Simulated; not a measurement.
# Hg4I3Sb, a composed functional: a self-consistent calculation at fixed positions

Program: an electronic-structure code (development build), plane waves with its own PAW datasets. The cell is a known structure type with other elements put in, then strained and with its atoms displaced. It was generated, and needn't be a real material.

## Input

Lengths are in Å, energies in eV and positions fractional. Keys for the starting density, mixing and convergence are left out.

```yaml
crystal:
  lattice:
    - [6.612242, 0.027209, 0.018736]
    - [0.027209, 6.576705, 0.018532]
    - [0.018736, 0.018532, 6.56556]
  atoms:
    - { symbol: Hg, position: [0.010581, 0.030446, 0.960699] }
    - { symbol: Hg, position: [0.47299, 0.541127, 0.016751] }
    - { symbol: Hg, position: [0.495932, 0.023416, 0.504556] }
    - { symbol: Hg, position: [0.010691, 0.532493, 0.523538] }
    - { symbol: I, position: [0.982311, 0.494234, 0.970366] }
    - { symbol: I, position: [0.017397, 0.926814, 0.53133] }
    - { symbol: I, position: [0.504749, 0.993184, 0.942427] }
    - { symbol: Sb, position: [0.518538, 0.54535, 0.499035] }
kpoints:
  mp_grid: { grid: [2, 2, 2], shift: [0, 0, 0] }
magnetization:
  spin_polarized: false
scf:
  occupations: { method: fermi_dirac }
hamiltonian:
  pseudopotentials: { kind: paw }
  xc:
    exchange: pbe
    correlation: pbe
    exx: { coeff: 0.14, omega: 0.114 }
total_charge: 1
basis:
  ecutwfc: 420
```

## Result

The hybrid ran on the mesh above. Its free energy and density were then corrected to a 3×3×3 mesh, by adding the change that a PBE run showed between the two meshes.

- Free energy: -84300.7772 eV per cell, -10537.5972 eV per atom (its zero depends on the PAW datasets)
- Valence electrons: 145
- k-points at the start of the run: 8
- Spin: not polarised

Electrons near each atom are the smooth valence density's integral over a sphere (radii in Å: Hg 1.40, I 1.40, Sb 1.40). The spheres may overlap, only waves up to 11 Å⁻¹ are summed, and the values aren't ionic charges.

| Atom | Electrons |
|---|---|
| Hg 1 | 18.35 |
| Hg 2 | 18.38 |
| Hg 3 | 18.39 |
| Hg 4 | 18.48 |
| I 5 | 14.98 |
| I 6 | 15.06 |
| I 7 | 14.99 |
| Sb 8 | 12.78 |

Long-wave Fourier components of the smooth valence density, as its integral over the cell times exp(-iG·r), in electrons:

| h k l | d, Å | Re | Im |
|---|---|---|---|
| 1 0 0 | 6.612 | 1.89 | -3.86 |
| 0 1 0 | 6.577 | 1.24 | 12.6 |
| 0 0 1 | 6.565 | 0.54 | 16.5 |
| 1 1 0 | 4.682 | -3.25 | -1.35 |
| 1 0 1 | 4.672 | -0.93 | 7.59 |
| 0 1 1 | 4.659 | -2.26 | -0.44 |
| 1 0 -1 | 4.646 | -0.99 | -8.31 |
| 1 -1 0 | 4.644 | -5.16 | -1.52 |
| 0 1 -1 | 4.633 | -1.27 | -17.1 |
| 1 1 1 | 3.826 | 13.0 | -17.4 |
| 1 1 -1 | 3.798 | 13.6 | -7.54 |
| 1 -1 1 | 3.791 | 14.8 | 11.9 |
| 1 -1 -1 | 3.791 | 11.4 | 21.8 |
| 2 0 0 | 3.306 | 93.9 | -1.18 |

This state isn't known to be the ground state.
